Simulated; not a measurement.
# Rh3LaSi, r2SCAN: a self-consistent calculation at fixed positions

Program: an electronic-structure code (development build), plane waves with its own PAW datasets. The cell is a known structure type with other elements put in, at an estimated volume. It was generated, and needn't be a real material.

## Input

Lengths are in Å, energies in eV and positions fractional. Keys for the starting density, mixing and convergence are left out.

```yaml
crystal:
  lattice:
    - [4.348086, 0.0, 0.0]
    - [0.0, 4.348086, 0.0]
    - [0.0, 0.0, 4.348086]
  atoms:
    - { symbol: Rh, position: [0.0, 0.5, 0.5] }
    - { symbol: Rh, position: [0.5, 0.0, 0.5] }
    - { symbol: Rh, position: [0.5, 0.5, 0.0] }
    - { symbol: La, position: [0.0, 0.0, 0.0] }
    - { symbol: Si, position: [0.5, 0.5, 0.5] }
kpoints:
  mp_grid: { grid: [4, 4, 4], shift: [0.0, 0.0, 0.0] }
magnetization:
  spin_polarized: false
scf:
  occupations: { method: fermi_dirac, width: 0.0315 }
  lower_state_search: "off"
hamiltonian:
  pseudopotentials: { kind: paw }
  xc: r2scan
basis:
  ecutwfc: 500
```

## Result

- Free energy: -26152.6506 eV per cell, -5230.5301 eV per atom (its zero depends on the PAW datasets)
- Energy extrapolated to zero smearing: -26152.6493 eV per cell
- Valence electrons: 66
- k-points at the start of the run: 10
- Spin: not polarised

Electrons near each atom are the smooth valence density's integral over a sphere (radii in Å: Rh 1.40, La 1.40, Si 1.40). The spheres may overlap, only waves up to 11 Å⁻¹ are summed, and the values aren't ionic charges.

| Atom | Electrons |
|---|---|
| Rh 1 | 16.66 |
| Rh 2 | 16.66 |
| Rh 3 | 16.66 |
| La 4 | 8.28 |
| Si 5 | 5.44 |

Long-wave Fourier components of the smooth valence density, as its integral over the cell times exp(-iG·r), in electrons:

| h k l | d, Å | Re | Im |
|---|---|---|---|
| 0 0 1 | 4.348 | -9.23 | 0.00 |
| 0 1 0 | 4.348 | -9.23 | 0.00 |
| 1 0 0 | 4.348 | -9.23 | 0.00 |
| 0 1 1 | 3.075 | -5.70 | 0.00 |
| 0 1 -1 | 3.075 | -5.70 | 0.00 |
| 1 0 1 | 3.075 | -5.70 | 0.00 |
| 1 0 -1 | 3.075 | -5.70 | 0.00 |
| 1 1 0 | 3.075 | -5.70 | 0.00 |
| 1 -1 0 | 3.075 | -5.70 | 0.00 |
| 1 1 1 | 2.510 | 29.3 | 0.00 |
| 1 1 -1 | 2.510 | 29.3 | 0.00 |
| 1 -1 1 | 2.510 | 29.3 | 0.00 |
| 1 -1 -1 | 2.510 | 29.3 | 0.00 |
| 0 0 2 | 2.174 | 24.7 | 0.00 |

This state isn't known to be the ground state.
